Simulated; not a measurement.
# S2O8Zn2Ga, PBE: a self-consistent calculation at fixed positions

Program: an electronic-structure code (development build), plane waves with its own PAW datasets. The cell is a crystal's, with a point defect. It was generated, and needn't be a real material.

## Input

Lengths are in Å, energies in eV and positions fractional. Keys for the starting density, mixing and convergence are left out.

```yaml
crystal:
  lattice:
    - [-3.605839, -0.106484, 3.822281]
    - [3.580995, -0.157685, 3.797438]
    - [-0.051201, 7.492137, -0.264169]
  atoms:
    - { symbol: S, position: [0.998898, 0.999269, 4.7e-05] }
    - { symbol: S, position: [0.505218, 0.498103, 0.502156] }
    - { symbol: O, position: [0.998469, 0.757899, 0.881365] }
    - { symbol: O, position: [0.501645, 0.26695, 0.382712] }
    - { symbol: O, position: [0.255671, 0.501797, 0.620455] }
    - { symbol: O, position: [0.763977, 0.999599, 0.118927] }
    - { symbol: O, position: [0.236577, 0.001032, 0.118293] }
    - { symbol: O, position: [0.73785, 0.499672, 0.618209] }
    - { symbol: O, position: [0.999315, 0.23938, 0.881328] }
    - { symbol: O, position: [0.503921, 0.745287, 0.377693] }
    - { symbol: Zn, position: [0.995405, 0.503668, 0.749639] }
    - { symbol: Zn, position: [0.494495, 0.006574, 0.252223] }
    - { symbol: Ga, position: [0.505532, 0.012648, 0.737115] }
kpoints:
  mp_grid: { grid: [4, 4, 3], shift: [0.0, 0.5, 0.0] }
magnetization:
  spin_polarized: false
scf:
  occupations: { method: fermi_dirac }
  lower_state_search: "off"
hamiltonian:
  pseudopotentials: { kind: paw }
  xc: pbe
total_charge: 1
basis:
  ecutwfc: 420
```

## Result

- Free energy: -16758.0138 eV per cell, -1289.0780 eV per atom (its zero depends on the PAW datasets)
- Energy extrapolated to zero smearing: -16758.0138 eV per cell
- Valence electrons: 96
- k-points at the start of the run: 24
- Spin: not polarised

Electrons near each atom are the smooth valence density's integral over a sphere (radii in Å: S 1.32, O 0.95, Zn 1.40, Ga 1.40). The spheres may overlap, only waves up to 11 Å⁻¹ are summed, and the values aren't ionic charges.

| Atom | Electrons |
|---|---|
| S 1 | 9.07 |
| S 2 | 9.01 |
| O 3 | 6.10 |
| O 4 | 6.13 |
| O 5 | 5.87 |
| O 6 | 5.90 |
| O 7 | 6.05 |
| O 8 | 6.10 |
| O 9 | 5.89 |
| O 10 | 5.84 |
| Zn 11 | 14.45 |
| Zn 12 | 14.23 |
| Ga 13 | 11.38 |

Long-wave Fourier components of the smooth valence density, as its integral over the cell times exp(-iG·r), in electrons:

| h k l | d, Å | Re | Im |
|---|---|---|---|
| 0 0 1 | 7.478 | -1.01 | 11.8 |
| 1 0 0 | 5.243 | -10.7 | 0.72 |
| 0 1 0 | 5.204 | 10.8 | -0.98 |
| 0 1 -1 | 4.393 | 22.3 | 22.6 |
| 1 0 -1 | 4.371 | 25.4 | -22.5 |
| 1 0 1 | 4.219 | 23.4 | 21.8 |
| 0 1 1 | 4.160 | 22.4 | -22.0 |
| 1 1 0 | 3.803 | -19.7 | 1.11 |
| 0 0 2 | 3.739 | -19.2 | -1.45 |
| 1 -1 0 | 3.593 | -19.4 | -1.68 |
| 1 1 -1 | 3.490 | 2.21 | 9.62 |
| 1 1 1 | 3.298 | -0.17 | -9.48 |
| 1 -1 1 | 3.257 | 1.35 | -9.38 |
| 1 -1 -1 | 3.221 | 0.82 | 9.86 |

This state isn't known to be the ground state.
